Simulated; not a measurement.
# I2Zn2O8H2, a composed functional: a self-consistent calculation at fixed positions

Program: an electronic-structure code (development build), plane waves with its own PAW datasets. The cell is strained, with displaced atoms. It was generated, and needn't be a real material.

## Input

Lengths are in Å, energies in eV and positions fractional. Keys for the starting density, mixing and convergence are left out.

```yaml
crystal:
  lattice:
    - [4.747834, 0.051383, -0.159517]
    - [2.312174, -5.72687, 0.025918]
    - [0.218068, 0.119074, -6.444485]
  atoms:
    - { symbol: I, position: [0.76006, 0.385929, 0.642594] }
    - { symbol: I, position: [0.156891, 0.600633, 0.151708] }
    - { symbol: Zn, position: [0.491131, 0.00281, 0.888498] }
    - { symbol: Zn, position: [0.468668, 0.000691, 0.394415] }
    - { symbol: O, position: [0.693416, 0.10819, 0.637987] }
    - { symbol: O, position: [0.817205, 0.8843, 0.136677] }
    - { symbol: O, position: [0.03539, 0.305621, 0.442012] }
    - { symbol: O, position: [0.362579, 0.694057, 0.921251] }
    - { symbol: O, position: [0.574882, 0.32317, 0.434101] }
    - { symbol: O, position: [0.883227, 0.690516, 0.925736] }
    - { symbol: O, position: [0.220575, 0.163627, 0.157652] }
    - { symbol: O, position: [0.367512, 0.828115, 0.647385] }
    - { symbol: H, position: [0.045457, 0.320571, 0.138277] }
    - { symbol: H, position: [0.39012, 0.657293, 0.62706] }
kpoints:
  mp_grid: { grid: [4, 3, 3], shift: [0.0, 0.0, 0.0] }
magnetization:
  spin_polarized: false
scf:
  occupations: { method: tetrahedron }
  lower_state_search: "off"
hamiltonian:
  pseudopotentials: { kind: paw }
  xc:
    exchange: { pbe: { weight: 1.0, kappa: 0.647, mu: 0.2312 } }
    correlation: lda
basis:
  ecutwfc: 420
```

## Result

- Free energy: -26478.9616 eV per cell, -1891.3544 eV per atom (its zero depends on the PAW datasets)
- Valence electrons: 108
- k-points at the start of the run: 19
- Spin: not polarised

Electrons near each atom are the smooth valence density's integral over a sphere (radii in Å: I 1.40, Zn 1.40, O 0.95, H 0.66). The spheres may overlap, only waves up to 11 Å⁻¹ are summed, and the values aren't ionic charges.

| Atom | Electrons |
|---|---|
| I 1 | 16.48 |
| I 2 | 15.56 |
| Zn 3 | 11.32 |
| Zn 4 | 11.27 |
| O 5 | 5.78 |
| O 6 | 5.67 |
| O 7 | 5.90 |
| O 8 | 5.67 |
| O 9 | 5.82 |
| O 10 | 5.64 |
| O 11 | 5.79 |
| O 12 | 5.77 |
| H 13 | 0.94 |
| H 14 | 0.97 |

Long-wave Fourier components of the smooth valence density, as its integral over the cell times exp(-iG·r), in electrons:

| h k l | d, Å | Re | Im |
|---|---|---|---|
| 0 0 1 | 6.430 | -1.66 | 0.47 |
| 0 1 0 | 5.749 | 3.97 | -0.65 |
| 1 0 0 | 4.412 | -12.8 | 0.17 |
| 0 1 -1 | 4.364 | -0.72 | 24.5 |
| 1 1 0 | 4.351 | -11.2 | 0.38 |
| 0 1 1 | 4.212 | 1.21 | 25.9 |
| 1 0 1 | 3.774 | -9.18 | -25.6 |
| 1 1 1 | 3.687 | 5.15 | 27.5 |
| 1 1 -1 | 3.526 | -25.8 | 3.98 |
| 1 0 -1 | 3.516 | 26.2 | -1.42 |
| 0 0 2 | 3.215 | 5.02 | -8.02 |
| 1 -1 0 | 3.009 | -34.1 | -1.52 |
| 1 2 0 | 2.952 | -34.5 | -1.79 |
| 0 2 0 | 2.874 | 4.77 | 0.23 |

This state isn't known to be the ground state.
